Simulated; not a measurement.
# Au4Pb2P4, PBE: a self-consistent calculation at fixed positions

Program: an electronic-structure code (development build), plane waves with its own PAW datasets. The cell is disordered. It was generated, and needn't be a real material.

## Input

Lengths are in Å, energies in eV and positions fractional. Keys for the starting density, mixing and convergence are left out.

```yaml
crystal:
  lattice:
    - [6.197385, 0.083773, 0.033467]
    - [-1.578683, 5.173124, -0.844711]
    - [-0.794919, 1.303656, 6.501052]
  atoms:
    - { symbol: Au, position: [0.98951, 0.936426, 0.004198] }
    - { symbol: Au, position: [0.147908, 0.288998, 0.681149] }
    - { symbol: Au, position: [0.846075, 0.405442, 0.944011] }
    - { symbol: Au, position: [0.466742, 0.084361, 0.15389] }
    - { symbol: Pb, position: [0.825164, 0.465592, 0.382611] }
    - { symbol: Pb, position: [0.465407, 0.69554, 0.476801] }
    - { symbol: P, position: [0.11366, 0.786435, 0.66157] }
    - { symbol: P, position: [0.884395, 0.985359, 0.378358] }
    - { symbol: P, position: [0.583993, 0.964443, 0.810551] }
    - { symbol: P, position: [0.179561, 0.347553, 0.228697] }
kpoints:
  mp_grid: { grid: [3, 4, 3], shift: [0.0, 0.5, 0.5] }
magnetization:
  spin_polarized: false
scf:
  occupations: { method: fermi_dirac }
  lower_state_search: "off"
hamiltonian:
  pseudopotentials: { kind: paw }
  xc: pbe
basis:
  ecutwfc: 420
```

## Result

- Free energy: -79428.2138 eV per cell, -7942.8214 eV per atom (its zero depends on the PAW datasets)
- Energy extrapolated to zero smearing: -79428.1369 eV per cell
- Valence electrons: 124
- k-points at the start of the run: 18
- Spin: not polarised

Electrons near each atom are the smooth valence density's integral over a sphere (radii in Å: Au 1.40, Pb 1.40, P 1.39). The spheres may overlap, only waves up to 11 Å⁻¹ are summed, and the values aren't ionic charges.

| Atom | Electrons |
|---|---|
| Au 1 | 17.79 |
| Au 2 | 17.80 |
| Au 3 | 17.77 |
| Au 4 | 17.78 |
| Pb 5 | 12.12 |
| Pb 6 | 12.13 |
| P 7 | 4.31 |
| P 8 | 4.44 |
| P 9 | 4.21 |
| P 10 | 4.36 |

Long-wave Fourier components of the smooth valence density, as its integral over the cell times exp(-iG·r), in electrons:

| h k l | d, Å | Re | Im |
|---|---|---|---|
| 0 0 1 | 6.631 | 11.9 | -2.51 |
| 1 0 0 | 5.929 | 17.6 | 4.32 |
| 0 1 0 | 5.257 | 2.69 | -16.7 |
| 1 0 -1 | 4.647 | 4.74 | -6.64 |
| 1 -1 0 | 4.601 | -6.42 | -2.69 |
| 1 0 1 | 4.223 | 21.9 | 28.4 |
| 0 1 1 | 4.201 | 24.0 | -18.0 |
| 0 1 -1 | 4.042 | 14.5 | -0.91 |
| 1 -1 -1 | 3.990 | 9.08 | -32.4 |
| 1 -1 1 | 3.600 | -21.8 | -11.3 |
| 1 1 0 | 3.491 | -11.7 | -19.6 |
| 0 0 2 | 3.316 | 13.9 | -2.32 |
| 1 1 -1 | 3.129 | -1.85 | 8.61 |
| 1 1 1 | 3.052 | 9.11 | 8.96 |

This state isn't known to be the ground state.
